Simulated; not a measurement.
# Cu2Ga2Se4, PBE with spin-orbit coupling: a self-consistent calculation at fixed positions

Program: an electronic-structure code (development build), plane waves with its own PAW datasets. The cell is strained, with displaced atoms. It was generated, and needn't be a real material.

## Input

Lengths are in Å, energies in eV and positions fractional. Keys for the starting density, mixing and convergence are left out.

```yaml
crystal:
  lattice:
    - [0.021391, 5.463977, -0.005472]
    - [5.44602, 0.021391, 0.009865]
    - [2.724026, 2.748053, -5.352393]
  atoms:
    - { symbol: Cu, position: [0.000996, 0.00907, 0.002647], spin: 1, spin_axis: [0.41245, 0.41608, -0.81041] }
    - { symbol: Cu, position: [0.739111, 0.244688, 0.505563], spin: 1, spin_axis: [0.41245, 0.41608, -0.81041] }
    - { symbol: Ga, position: [0.503266, 0.492702, 0.996319] }
    - { symbol: Ga, position: [0.26111, 0.752151, 0.498227] }
    - { symbol: Se, position: [0.383689, 0.36791, 0.754322] }
    - { symbol: Se, position: [0.624041, 0.132715, 0.237467] }
    - { symbol: Se, position: [0.867995, 0.876602, 0.7479] }
    - { symbol: Se, position: [0.127536, 0.618904, 0.241624] }
kpoints:
  mp_grid: { grid: [4, 4, 4], shift: [0.5, 0.0, 0.5] }
magnetization:
  noncollinear: true
  spin_orbit: true
scf:
  occupations: { method: cold, width: 0.0452 }
hamiltonian:
  pseudopotentials: { kind: paw_fr }
  xc: pbe
basis:
  ecutwfc: 420
```

## Result

- Free energy: -42697.1948 eV per cell, -5337.1494 eV per atom (its zero depends on the PAW datasets)
- Energy extrapolated to zero smearing: -42697.1948 eV per cell
- Valence electrons: 128
- k-points at the start of the run: 64
- Spin: spinor wavefunctions, with every site's spin moment under 0.01 μB

Electrons near each atom are the smooth valence density's integral over a sphere (radii in Å: Cu 1.40, Ga 1.40, Se 1.40). The spheres may overlap, only waves up to 11 Å⁻¹ are summed, and the values aren't ionic charges.

| Atom | Electrons |
|---|---|
| Cu 1 | 18.85 |
| Cu 2 | 18.89 |
| Ga 3 | 12.55 |
| Ga 4 | 12.29 |
| Se 5 | 15.36 |
| Se 6 | 15.37 |
| Se 7 | 15.29 |
| Se 8 | 15.27 |

Long-wave Fourier components of the smooth valence density, as its integral over the cell times exp(-iG·r), in electrons:

| h k l | d, Å | Re | Im |
|---|---|---|---|
| 0 0 1 | 5.355 | 2.04 | 0.50 |
| 1 0 1 | 4.871 | 5.36 | -7.34 |
| 1 0 0 | 4.863 | 2.95 | 6.87 |
| 0 1 0 | 4.861 | 6.40 | -8.81 |
| 0 1 1 | 4.847 | 5.52 | 4.71 |
| 1 1 1 | 3.872 | -0.01 | 0.13 |
| 1 -1 0 | 3.842 | -0.05 | -0.41 |
| 1 1 0 | 3.139 | 48.1 | 44.9 |
| 1 1 2 | 3.136 | 50.8 | -45.5 |
| 1 -1 1 | 3.127 | 47.4 | 44.2 |
| 1 -1 -1 | 3.116 | 46.2 | -43.9 |
| 1 0 2 | 2.991 | 7.03 | 4.03 |
| 0 1 -1 | 2.990 | 4.45 | 3.11 |
| 1 0 -1 | 2.986 | 8.24 | -4.52 |

This state isn't known to be the ground state.
